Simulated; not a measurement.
# Sb4HgIn2, PBE: a self-consistent calculation at fixed positions

Program: an electronic-structure code (development build), plane waves with its own PAW datasets. The cell is a known structure type with other elements put in, at an estimated volume. It was generated, and needn't be a real material.

## Input

Lengths are in Å, energies in eV and positions fractional. Keys for the starting density, mixing and convergence are left out.

```yaml
crystal:
  lattice:
    - [0.0, 5.889906, 0.0]
    - [5.889906, 0.0, 0.0]
    - [2.944953, 2.944953, -6.028877]
  atoms:
    - { symbol: Sb, position: [0.367, 0.407, 0.726] }
    - { symbol: Sb, position: [0.593, 0.093, 0.274] }
    - { symbol: Sb, position: [0.907, 0.867, 0.726] }
    - { symbol: Sb, position: [0.133, 0.633, 0.274] }
    - { symbol: Hg, position: [0.0, 0.0, 0.0] }
    - { symbol: In, position: [0.75, 0.25, 0.5] }
    - { symbol: In, position: [0.5, 0.5, 0.0] }
kpoints:
  mp_grid: { grid: [4, 4, 3], shift: [0.5, 0.5, 0.0] }
magnetization:
  spin_polarized: false
scf:
  occupations: { method: cold, width: 0.0213 }
  lower_state_search: "off"
hamiltonian:
  pseudopotentials: { kind: paw }
  xc: pbe
basis:
  ecutwfc: 420
```

## Result

- Free energy: -50943.9546 eV per cell, -7277.7078 eV per atom (its zero depends on the PAW datasets)
- Energy extrapolated to zero smearing: -50943.9544 eV per cell
- Valence electrons: 106
- k-points at the start of the run: 24
- Spin: not polarised

Electrons near each atom are the smooth valence density's integral over a sphere (radii in Å: Sb 1.40, Hg 1.40, In 1.40). The spheres may overlap, only waves up to 11 Å⁻¹ are summed, and the values aren't ionic charges.

| Atom | Electrons |
|---|---|
| Sb 1 | 13.19 |
| Sb 2 | 13.19 |
| Sb 3 | 13.19 |
| Sb 4 | 13.19 |
| Hg 5 | 18.82 |
| In 6 | 11.80 |
| In 7 | 11.74 |

Long-wave Fourier components of the smooth valence density, as its integral over the cell times exp(-iG·r), in electrons:

| h k l | d, Å | Re | Im |
|---|---|---|---|
| 0 0 1 | 6.029 | 9.83 | 0.00 |
| 0 1 0 | 5.292 | 6.33 | -5.90 |
| 0 1 1 | 5.292 | 6.33 | 5.90 |
| 1 0 0 | 5.292 | 6.33 | 5.90 |
| 1 0 1 | 5.292 | 6.32 | -5.90 |
| 1 1 1 | 4.165 | 14.6 | 0.00 |
| 1 -1 0 | 4.165 | 14.6 | 0.00 |
| 1 1 0 | 3.427 | 30.7 | 38.2 |
| 1 1 2 | 3.427 | 30.7 | -38.2 |
| 1 -1 1 | 3.427 | 30.7 | 38.2 |
| 1 -1 -1 | 3.427 | 30.7 | -38.2 |
| 0 1 2 | 3.320 | 5.26 | -10.7 |
| 0 1 -1 | 3.320 | 5.26 | 10.7 |
| 1 0 2 | 3.320 | 5.26 | 10.7 |

This state isn't known to be the ground state.
